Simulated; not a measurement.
# MnNiIr, PBE: a self-consistent calculation at fixed positions

Program: an electronic-structure code (development build), plane waves with its own PAW datasets. The cell is a known structure type with other elements put in, at an estimated volume. It was generated, and needn't be a real material.

## Input

Lengths are in Å, energies in eV and positions fractional. Keys for the starting density, mixing and convergence are left out.

```yaml
crystal:
  lattice:
    - [2.60366444, 0.0, 0.0]
    - [-1.30183222, 2.25483955, 0.0]
    - [0.0, 0.0, 6.37751984]
  atoms:
    - { symbol: Mn, position: [0.0, 0.0, 0.0], spin: 4.42, spin_axis: [-0.73839, -0.01038, 0.67429] }
    - { symbol: Ni, position: [0.333333333, 0.666666667, 0.333333333], spin: 1.97, spin_axis: [0.70674, -0.26414, -0.65632] }
    - { symbol: Ir, position: [0.666666667, 0.333333333, 0.666666667] }
kpoints:
  mp_grid: { grid: [8, 8, 3], shift: [0.0, 0.0, 0.5] }
magnetization:
  noncollinear: true
  spin_orbit: false
scf:
  occupations: { method: cold, width: 0.0683 }
hamiltonian:
  pseudopotentials: { kind: paw }
  xc: pbe
basis:
  ecutwfc: 420
```

## Result

The moments were held by a constraint that the input above leaves out: spin_locking {"lock_directions": true}.

- Free energy: -21673.7386 eV per cell, -7224.5795 eV per atom (its zero depends on the PAW datasets)
- Energy extrapolated to zero smearing: -21673.7384 eV per cell
- Valence electrons: 50
- k-points at the start of the run: 25
- Spin: spinor wavefunctions
- Total spin moment of the cell: about (-1.1, 0.0, 1.0) μB

Electrons near each atom are the smooth valence density's integral over a sphere (radii in Å: Mn 1.40, Ni 1.38, Ir 1.40). The spheres may overlap, only waves up to 11 Å⁻¹ are summed, and the values aren't ionic charges. The spin moments are the program's own, under a smooth weight round each atom that overlaps its neighbours', so an atom can show some of a neighbour's spin and they needn't add up to the total.

| Atom | Electrons | Spin moment (x, y, z), μB |
|---|---|---|
| Mn 1 | 14.81 | -1.06, -0.01, 0.97 |
| Ni 2 | 17.85 | -0.02, 0.00, 0.02 |
| Ir 3 | 16.40 | 0.04, 0.00, -0.04 |

Long-wave Fourier components of the smooth valence density, as its integral over the cell times exp(-iG·r), in electrons:

| h k l | d, Å | Re | Im |
|---|---|---|---|
| 0 0 1 | 6.378 | -2.17 | -1.61 |
| 0 0 2 | 3.189 | -1.47 | 3.07 |
| 1 0 0 | 2.255 | -0.86 | -3.91 |
| 1 -1 0 | 2.255 | -0.86 | 3.91 |
| 0 1 0 | 2.255 | -0.86 | 3.91 |
| 0 1 1 | 2.126 | 25.1 | 0.00 |
| 0 1 -1 | 2.126 | -0.75 | -4.06 |
| 1 0 1 | 2.126 | -0.75 | 4.06 |
| 1 0 -1 | 2.126 | 25.1 | 0.00 |
| 1 -1 1 | 2.126 | 25.1 | 0.00 |
| 1 -1 -1 | 2.126 | -0.75 | -4.06 |
| 0 0 3 | 2.126 | 25.2 | 0.01 |
| 0 1 2 | 1.841 | -0.44 | -4.22 |
| 0 1 -2 | 1.841 | 21.3 | 0.00 |
